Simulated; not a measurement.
# SnF2N2H4, PBE: a self-consistent calculation at fixed positions

Program: an electronic-structure code (development build), plane waves with its own PAW datasets. The cell is strained, with displaced atoms. It was generated, and needn't be a real material.

## Input

Lengths are in Å, energies in eV and positions fractional. Keys for the starting density, mixing and convergence are left out.

```yaml
crystal:
  lattice:
    - [0.068891, 3.277673, -0.156006]
    - [5.600854, -1.52546, 0.001237]
    - [1.508562, 0.261969, -4.90126]
  atoms:
    - { symbol: Sn, position: [0.004612, 0.983018, 0.998823] }
    - { symbol: F, position: [0.903099, 0.786727, 0.764257] }
    - { symbol: F, position: [0.101107, 0.238371, 0.2567] }
    - { symbol: "N", position: [0.601522, 0.197881, 0.767196] }
    - { symbol: "N", position: [0.389687, 0.779085, 0.240137] }
    - { symbol: H, position: [0.624749, 0.221204, 0.552483] }
    - { symbol: H, position: [0.39614, 0.791722, 0.440757] }
    - { symbol: H, position: [0.682699, 0.388214, 0.784719] }
    - { symbol: H, position: [0.279738, 0.578915, 0.23516] }
kpoints:
  mp_grid: { grid: [6, 4, 4], shift: [0.0, 0.5, 0.5] }
magnetization:
  spin_polarized: false
scf:
  occupations: { method: fermi_dirac }
  lower_state_search: "off"
hamiltonian:
  pseudopotentials: { kind: paw }
  xc: pbe
basis:
  ecutwfc: 420
```

## Result

- Free energy: -8474.7487 eV per cell, -941.6387 eV per atom (its zero depends on the PAW datasets)
- Energy extrapolated to zero smearing: -8474.7487 eV per cell
- Valence electrons: 42
- k-points at the start of the run: 48
- Spin: not polarised

Electrons near each atom are the smooth valence density's integral over a sphere (radii in Å: Sn 1.40, F 0.96, N 1.02, H 0.66). The spheres may overlap, only waves up to 11 Å⁻¹ are summed, and the values aren't ionic charges.

| Atom | Electrons |
|---|---|
| Sn 1 | 12.73 |
| F 2 | 6.77 |
| F 3 | 6.66 |
| N 4 | 5.23 |
| N 5 | 5.21 |
| H 6 | 0.86 |
| H 7 | 0.88 |
| H 8 | 0.81 |
| H 9 | 0.75 |

Long-wave Fourier components of the smooth valence density, as its integral over the cell times exp(-iG·r), in electrons:

| h k l | d, Å | Re | Im |
|---|---|---|---|
| 0 1 0 | 5.363 | 14.5 | 0.99 |
| 0 0 1 | 4.864 | 10.7 | -0.03 |
| 0 1 1 | 4.318 | 7.03 | 3.38 |
| 0 1 -1 | 3.155 | 11.3 | -0.05 |
| 1 0 0 | 3.133 | 10.7 | -0.50 |
| 1 -1 0 | 3.114 | 9.19 | -0.34 |
| 1 0 1 | 2.880 | -3.41 | 0.23 |
| 0 2 1 | 2.727 | 6.86 | 2.56 |
| 0 2 0 | 2.682 | -8.58 | 2.46 |
| 1 -1 1 | 2.624 | 19.5 | -1.18 |
| 1 -1 -1 | 2.621 | -4.45 | -1.95 |
| 0 1 2 | 2.524 | 4.92 | 1.22 |
| 1 1 1 | 2.458 | -7.06 | 1.71 |
| 1 0 -1 | 2.442 | 17.1 | 0.28 |

This state isn't known to be the ground state.
